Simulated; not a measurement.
# BeCs2Cl6, LDA: a self-consistent calculation at fixed positions

Program: an electronic-structure code (development build), plane waves with its own PAW datasets. The cell is a known structure type with other elements put in, then strained and with its atoms displaced. It was generated, and needn't be a real material.

## Input

Lengths are in Å, energies in eV and positions fractional. Keys for the starting density, mixing and convergence are left out.

```yaml
crystal:
  lattice:
    - [0.039076, 4.987589, 4.961264]
    - [4.911753, 0.023607, 4.976733]
    - [4.879603, 4.970908, 0.055757]
  atoms:
    - { symbol: Be, position: [0.011399, 0.003765, 0.964979] }
    - { symbol: Cs, position: [0.25098, 0.211803, 0.293742] }
    - { symbol: Cs, position: [0.693433, 0.756787, 0.777019] }
    - { symbol: Cl, position: [0.76229, 0.269417, 0.222027] }
    - { symbol: Cl, position: [0.242366, 0.783205, 0.271723] }
    - { symbol: Cl, position: [0.182959, 0.73973, 0.78174] }
    - { symbol: Cl, position: [0.73924, 0.285313, 0.731655] }
    - { symbol: Cl, position: [0.23956, 0.134008, 0.765747] }
    - { symbol: Cl, position: [0.729593, 0.792399, 0.224257] }
kpoints:
  mp_grid: { grid: [3, 3, 3], shift: [0.0, 0.0, 0.0] }
magnetization:
  spin_polarized: false
scf:
  occupations: { method: tetrahedron }
  lower_state_search: "off"
hamiltonian:
  pseudopotentials: { kind: paw }
  xc: lda
basis:
  ecutwfc: 420
```

## Result

- Free energy: -17371.4740 eV per cell, -1930.1638 eV per atom (its zero depends on the PAW datasets)
- Valence electrons: 62
- k-points at the start of the run: 14
- Spin: not polarised

Electrons near each atom are the smooth valence density's integral over a sphere (radii in Å: Be 1.31, Cs 1.40, Cl 1.28). The spheres may overlap, only waves up to 11 Å⁻¹ are summed, and the values aren't ionic charges.

| Atom | Electrons |
|---|---|
| Be 1 | 2.13 |
| Cs 2 | 6.71 |
| Cs 3 | 6.70 |
| Cl 4 | 6.03 |
| Cl 5 | 6.04 |
| Cl 6 | 6.10 |
| Cl 7 | 6.06 |
| Cl 8 | 6.33 |
| Cl 9 | 6.05 |

Long-wave Fourier components of the smooth valence density, as its integral over the cell times exp(-iG·r), in electrons:

| h k l | d, Å | Re | Im |
|---|---|---|---|
| 1 1 1 | 5.736 | 2.73 | 1.60 |
| 0 1 0 | 5.700 | 7.25 | 1.44 |
| 1 0 0 | 5.675 | 1.33 | -0.03 |
| 0 0 1 | 5.650 | 2.76 | 0.48 |
| 1 0 1 | 4.967 | 0.41 | 3.31 |
| 1 1 0 | 4.941 | 1.71 | -6.62 |
| 0 1 1 | 4.876 | -0.76 | 2.26 |
| 2 1 1 | 3.517 | -0.10 | 1.37 |
| 1 2 1 | 3.496 | 3.35 | -5.87 |
| 0 1 -1 | 3.489 | 1.14 | 2.41 |
| 1 1 2 | 3.482 | -0.56 | 2.49 |
| 1 -1 0 | 3.477 | -1.00 | -4.36 |
| 1 0 -1 | 3.446 | 0.16 | 1.29 |
| 2 1 2 | 3.001 | -0.02 | -0.03 |

This state isn't known to be the ground state.
